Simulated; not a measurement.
# PdFe3N, r2SCANh: a self-consistent calculation at fixed positions

Program: an electronic-structure code (development build), plane waves with its own PAW datasets. The cell is a known structure type with other elements put in, at an estimated volume. It was generated, and needn't be a real material.

## Input

Lengths are in Å, energies in eV and positions fractional. Keys for the starting density, mixing and convergence are left out.

```yaml
crystal:
  lattice:
    - [3.863211, 0.0, 0.0]
    - [0.0, 3.863211, 0.0]
    - [0.0, 0.0, 3.863211]
  atoms:
    - { symbol: Pd, position: [0.0, 0.0, 0.0], spin: 1.0 }
    - { symbol: Fe, position: [0.0, 0.5, 0.5], spin: 4.0 }
    - { symbol: Fe, position: [0.5, 0.0, 0.5], spin: 4.0 }
    - { symbol: Fe, position: [0.5, 0.5, 0.0], spin: 4.0 }
    - { symbol: "N", position: [0.5, 0.5, 0.5], spin: 0.0 }
kpoints:
  mp_grid: { grid: [5, 5, 5], shift: [0, 0, 0] }
magnetization:
  spin_polarized: true
scf:
  occupations: { method: fermi_dirac, width: 0.0375 }
hamiltonian:
  pseudopotentials: { kind: paw }
  xc: r2scanh
basis:
  ecutwfc: 500
```

## Result

- Free energy: -20825.5432 eV per cell, -4165.1086 eV per atom (its zero depends on the PAW datasets)
- Energy extrapolated to zero smearing: -20825.5426 eV per cell
- Valence electrons: 71
- k-points at the start of the run: 10
- Spin: collinear
- Total spin moment of the cell: about 9.0 μB

Electrons near each atom are the smooth valence density's integral over a sphere (radii in Å: Pd 1.40, Fe 1.40, N 1.02). The spheres may overlap, only waves up to 11 Å⁻¹ are summed, and the values aren't ionic charges. The spin moments are the program's own, from other spheres that don't overlap.

| Atom | Electrons | Spin moment, μB |
|---|---|---|
| Pd 1 | 17.49 | 0.31 |
| Fe 2 | 16.03 | 2.93 |
| Fe 3 | 16.05 | 2.79 |
| Fe 4 | 16.05 | 2.79 |
| N 5 | 5.25 | 0.02 |

Long-wave Fourier components of the smooth valence density, as its integral over the cell times exp(-iG·r), in electrons:

| h k l | d, Å | Re | Im |
|---|---|---|---|
| 0 0 1 | 3.863 | -2.94 | 0.00 |
| 0 1 0 | 3.863 | -2.94 | 0.00 |
| 1 0 0 | 3.863 | -3.00 | 0.00 |
| 0 1 1 | 2.732 | 3.09 | 0.00 |
| 0 1 -1 | 2.732 | 3.09 | 0.00 |
| 1 0 1 | 2.732 | 3.11 | 0.00 |
| 1 0 -1 | 2.732 | 3.11 | 0.00 |
| 1 1 0 | 2.732 | 3.11 | 0.00 |
| 1 -1 0 | 2.732 | 3.11 | 0.00 |
| 1 1 1 | 2.230 | 33.8 | 0.00 |
| 1 1 -1 | 2.230 | 33.8 | 0.00 |
| 1 -1 1 | 2.230 | 33.8 | 0.00 |
| 1 -1 -1 | 2.230 | 33.8 | 0.00 |
| 0 0 2 | 1.932 | 33.3 | 0.00 |

This state isn't known to be the ground state. A hybrid can settle in a wrong state on a partly filled d or f shell, so these values are doubtful.
